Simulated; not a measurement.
# Cs2SbAgCl6, PBE: a self-consistent calculation at fixed positions

Program: an electronic-structure code (development build), plane waves with its own PAW datasets. The cell matches entry 1546185 of the Crystallography Open Database, at 1.010 times its volume per atom.

## Input

Lengths are in Å, energies in eV and positions fractional. Keys for the starting density, mixing and convergence are left out.

```yaml
crystal:
  lattice:
    - [0.0, 5.349077, 5.349077]
    - [5.349077, 0.0, 5.349077]
    - [5.349077, 5.349077, 0.0]
  atoms:
    - { symbol: Cs, position: [0.25, 0.25, 0.25] }
    - { symbol: Cs, position: [0.75, 0.75, 0.75] }
    - { symbol: Sb, position: [0.0, 0.0, 0.0] }
    - { symbol: Ag, position: [0.5, 0.5, 0.5] }
    - { symbol: Cl, position: [0.75373, 0.24627, 0.24627] }
    - { symbol: Cl, position: [0.24627, 0.75373, 0.24627] }
    - { symbol: Cl, position: [0.24627, 0.75373, 0.75373] }
    - { symbol: Cl, position: [0.75373, 0.24627, 0.75373] }
    - { symbol: Cl, position: [0.24627, 0.24627, 0.75373] }
    - { symbol: Cl, position: [0.75373, 0.75373, 0.24627] }
kpoints:
  mp_grid: { grid: [3, 3, 3], shift: [0.0, 0.0, 0.0] }
magnetization:
  spin_polarized: false
scf:
  occupations: { method: fermi_dirac }
  lower_state_search: "off"
hamiltonian:
  pseudopotentials: { kind: paw }
  xc: pbe
total_charge: -1
basis:
  ecutwfc: 420
```

## Result

- Free energy: -31899.7821 eV per cell, -3189.9782 eV per atom (its zero depends on the PAW datasets)
- Energy extrapolated to zero smearing: -31899.7449 eV per cell
- Valence electrons: 95
- k-points at the start of the run: 4
- Spin: not polarised

Electrons near each atom are the smooth valence density's integral over a sphere (radii in Å: Cs 1.40, Sb 1.40, Ag 1.40, Cl 1.28). The spheres may overlap, only waves up to 11 Å⁻¹ are summed, and the values aren't ionic charges.

| Atom | Electrons |
|---|---|
| Cs 1 | 6.69 |
| Cs 2 | 6.69 |
| Sb 3 | 13.02 |
| Ag 4 | 17.99 |
| Cl 5 | 6.24 |
| Cl 6 | 6.24 |
| Cl 7 | 6.24 |
| Cl 8 | 6.24 |
| Cl 9 | 6.24 |
| Cl 10 | 6.24 |

Long-wave Fourier components of the smooth valence density, as its integral over the cell times exp(-iG·r), in electrons:

| h k l | d, Å | Re | Im |
|---|---|---|---|
| 0 0 1 | 6.177 | -3.45 | 0.00 |
| 0 1 0 | 6.177 | -3.45 | 0.00 |
| 1 0 0 | 6.177 | -3.45 | 0.00 |
| 1 1 1 | 6.177 | -3.45 | 0.00 |
| 0 1 1 | 5.349 | 28.1 | 0.00 |
| 1 0 1 | 5.349 | 28.1 | 0.00 |
| 1 1 0 | 5.349 | 28.1 | 0.00 |
| 0 1 -1 | 3.782 | 24.3 | 0.00 |
| 1 0 -1 | 3.782 | 24.3 | 0.00 |
| 1 1 2 | 3.782 | 24.3 | 0.00 |
| 1 2 1 | 3.782 | 24.3 | 0.00 |
| 1 -1 0 | 3.782 | 24.3 | 0.00 |
| 2 1 1 | 3.782 | 24.3 | 0.00 |
| 0 1 2 | 3.226 | -4.17 | 0.00 |

This state isn't known to be the ground state.
